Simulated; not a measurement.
# Sn2O2, revPBE0: a self-consistent calculation at fixed positions

Program: an electronic-structure code (development build), plane waves with its own PAW datasets. The cell is strained, with displaced atoms. It was generated, and needn't be a real material.

## Input

Lengths are in Å, energies in eV and positions fractional. Keys for the starting density, mixing and convergence are left out.

```yaml
crystal:
  lattice:
    - [3.904396, -0.03025, -0.008374]
    - [-0.03025, 3.876707, 0.018941]
    - [-0.010651, 0.024092, 4.887028]
  atoms:
    - { symbol: Sn, position: [0.997503, 0.510694, 0.237182] }
    - { symbol: Sn, position: [0.513494, 0.007595, 0.761872] }
    - { symbol: O, position: [0.976597, 0.010594, 0.992299] }
    - { symbol: O, position: [0.514395, 0.467451, 0.011111] }
kpoints:
  mp_grid: { grid: [3, 3, 3], shift: [0, 0, 0] }
magnetization:
  spin_polarized: false
scf:
  occupations: { method: fermi_dirac, width: 0.0733 }
hamiltonian:
  pseudopotentials: { kind: paw }
  xc: revpbe0
basis:
  ecutwfc: 420
```

## Result

The hybrid ran on the mesh above. Its free energy and density were then corrected to a 5×5×4 mesh, by adding the change that a revPBE run showed between the two meshes.

- Free energy: -13200.4127 eV per cell, -3300.1032 eV per atom (its zero depends on the PAW datasets)
- Valence electrons: 40
- k-points at the start of the run: 14
- Spin: not polarised

Electrons near each atom are the smooth valence density's integral over a sphere (radii in Å: Sn 1.40, O 0.95). The spheres may overlap, only waves up to 11 Å⁻¹ are summed, and the values aren't ionic charges.

| Atom | Electrons |
|---|---|
| Sn 1 | 12.11 |
| Sn 2 | 12.15 |
| O 3 | 5.71 |
| O 4 | 5.71 |

Long-wave Fourier components of the smooth valence density, as its integral over the cell times exp(-iG·r), in electrons:

| h k l | d, Å | Re | Im |
|---|---|---|---|
| 0 0 1 | 4.887 | 12.4 | -0.11 |
| 1 0 0 | 3.904 | 0.00 | 2.17 |
| 0 1 0 | 3.876 | 0.11 | -1.18 |
| 1 0 -1 | 3.057 | 0.58 | 17.0 |
| 0 1 1 | 3.051 | 0.91 | 15.7 |
| 1 0 1 | 3.044 | -0.53 | -14.6 |
| 0 1 -1 | 3.022 | -0.81 | -18.0 |
| 1 -1 0 | 2.772 | -6.86 | -0.69 |
| 1 1 0 | 2.730 | -6.47 | 2.20 |
| 0 0 2 | 2.443 | -5.43 | -0.24 |
| 1 -1 -1 | 2.422 | 7.49 | -0.24 |
| 1 -1 1 | 2.401 | 5.63 | -0.42 |
| 1 1 1 | 2.387 | 6.23 | 0.80 |
| 1 1 -1 | 2.379 | 7.12 | 0.86 |

This state isn't known to be the ground state.
